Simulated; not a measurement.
# Li2Be2B2O6, a composed functional: a self-consistent calculation at fixed positions

Program: an electronic-structure code (development build), plane waves with its own PAW datasets. The cell is a known structure type with other elements put in, at an estimated volume, with no exact symmetry. It was generated, and needn't be a real material.

## Input

Lengths are in Å, energies in eV and positions fractional. Keys for the starting density, mixing and convergence are left out.

```yaml
crystal:
  lattice:
    - [4.76856838, 0.05348063, -0.00499128]
    - [2.38775153, 4.20764567, 0.01977937]
    - [1.88788724, 1.57197859, 5.57269701]
  atoms:
    - { symbol: Li, position: [0.752176, 0.11774, 0.158031] }
    - { symbol: Li, position: [0.259484, 0.873775, 0.836531] }
    - { symbol: Be, position: [0.351472, 0.740682, 0.339822] }
    - { symbol: Be, position: [0.627363, 0.299753, 0.656593] }
    - { symbol: B, position: [0.077445, 0.405223, 0.272276] }
    - { symbol: B, position: [0.93707, 0.594876, 0.734115] }
    - { symbol: O, position: [0.124164, 0.703128, 0.205043] }
    - { symbol: O, position: [0.866001, 0.306562, 0.804822] }
    - { symbol: O, position: [0.325547, 0.095232, 0.26298] }
    - { symbol: O, position: [0.659635, 0.890181, 0.739854] }
    - { symbol: O, position: [0.247866, 0.588858, 0.656044] }
    - { symbol: O, position: [0.74807, 0.427802, 0.327514] }
kpoints:
  mp_grid: { grid: [5, 5, 3], shift: [0.5, 0.5, 0.0] }
magnetization:
  spin_polarized: false
scf:
  occupations: { method: fermi_dirac, width: 0.0899 }
  lower_state_search: "off"
hamiltonian:
  pseudopotentials: { kind: paw }
  xc: { exchange: { rpw86: 0.87, b88: 0.13 }, correlation: pbe }
basis:
  ecutwfc: 420
```

## Result

- Free energy: -4368.3233 eV per cell, -364.0269 eV per atom (its zero depends on the PAW datasets)
- Energy extrapolated to zero smearing: -4368.3233 eV per cell
- Valence electrons: 52
- k-points at the start of the run: 38
- Spin: not polarised

Electrons near each atom are the smooth valence density's integral over a sphere (radii in Å: Li 1.40, Be 1.31, B 1.15, O 0.95). The spheres may overlap, only waves up to 11 Å⁻¹ are summed, and the values aren't ionic charges.

| Atom | Electrons |
|---|---|
| Li 1 | 3.53 |
| Li 2 | 3.56 |
| Be 3 | 4.05 |
| Be 4 | 3.39 |
| B 5 | 4.72 |
| B 6 | 4.85 |
| O 7 | 5.88 |
| O 8 | 5.86 |
| O 9 | 5.95 |
| O 10 | 5.89 |
| O 11 | 5.95 |
| O 12 | 5.87 |

Long-wave Fourier components of the smooth valence density, as its integral over the cell times exp(-iG·r), in electrons:

| h k l | d, Å | Re | Im |
|---|---|---|---|
| 0 0 1 | 5.566 | -2.37 | -0.38 |
| 1 0 0 | 4.074 | 3.73 | -0.17 |
| 0 1 0 | 4.022 | -3.88 | 1.11 |
| 1 1 1 | 3.975 | -0.81 | -0.64 |
| 1 1 0 | 3.816 | 1.51 | -1.08 |
| 0 1 1 | 3.788 | 0.94 | -0.91 |
| 1 0 1 | 3.552 | -3.05 | 0.25 |
| 1 0 -1 | 3.075 | 7.20 | 1.50 |
| 0 1 -1 | 2.905 | 7.93 | -0.38 |
| 1 1 2 | 2.858 | 18.1 | 0.73 |
| 0 0 2 | 2.783 | -23.6 | 0.19 |
| 1 1 -1 | 2.686 | 1.73 | -0.18 |
| 0 1 2 | 2.653 | 5.77 | -0.63 |
| 1 0 2 | 2.478 | -7.45 | -0.26 |

This state isn't known to be the ground state.
